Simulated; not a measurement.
# YN, PBE: a self-consistent calculation at fixed positions

Program: an electronic-structure code (development build), plane waves with its own PAW datasets. The cell is a known structure type with other elements put in, then strained and with its atoms displaced. It was generated, and needn't be a real material.

## Input

Lengths are in Å, energies in eV and positions fractional. Keys for the starting density, mixing and convergence are left out.

```yaml
crystal:
  lattice:
    - [0.030169, 2.490694, 2.402424]
    - [2.496761, 0.006593, 2.426]
    - [2.473207, 2.490717, 0.030146]
  atoms:
    - { symbol: "Y", position: [0.956148, 0.04655, 0.085416] }
    - { symbol: "N", position: [0.520087, 0.4876, 0.444631] }
kpoints:
  mp_grid: { grid: [6, 6, 6], shift: [0.5, 0.5, 0.5] }
magnetization:
  spin_polarized: false
scf:
  occupations: { method: fermi_dirac }
  lower_state_search: "off"
hamiltonian:
  pseudopotentials: { kind: paw }
  xc: pbe
basis:
  ecutwfc: 420
```

## Result

- Free energy: -4235.4300 eV per cell, -2117.7150 eV per atom (its zero depends on the PAW datasets)
- Energy extrapolated to zero smearing: -4235.4300 eV per cell
- Valence electrons: 16
- k-points at the start of the run: 108
- Spin: not polarised

Electrons near each atom are the smooth valence density's integral over a sphere (radii in Å: Y 1.40, N 1.02). The spheres may overlap, only waves up to 11 Å⁻¹ are summed, and the values aren't ionic charges.

| Atom | Electrons |
|---|---|
| Y 1 | 9.31 |
| N 2 | 4.94 |

Long-wave Fourier components of the smooth valence density, as its integral over the cell times exp(-iG·r), in electrons:

| h k l | d, Å | Re | Im |
|---|---|---|---|
| 1 1 1 | 2.857 | 1.04 | -3.66 |
| 0 1 0 | 2.846 | 1.42 | -1.70 |
| 1 0 0 | 2.809 | 1.43 | 1.75 |
| 0 0 1 | 2.809 | 1.10 | -3.68 |
| 1 0 1 | 2.487 | 6.96 | -0.42 |
| 0 1 1 | 2.469 | 5.43 | -1.75 |
| 1 1 0 | 2.399 | 6.81 | -0.20 |
| 1 1 2 | 1.755 | 2.19 | -0.88 |
| 1 -1 0 | 1.750 | 3.20 | 0.74 |
| 1 2 1 | 1.740 | 2.73 | -0.92 |
| 2 1 1 | 1.729 | 3.40 | -0.29 |
| 0 1 -1 | 1.724 | 3.36 | 0.09 |
| 1 0 -1 | 1.702 | 2.56 | 0.69 |
| 2 1 2 | 1.499 | 0.02 | -1.43 |

This state isn't known to be the ground state.
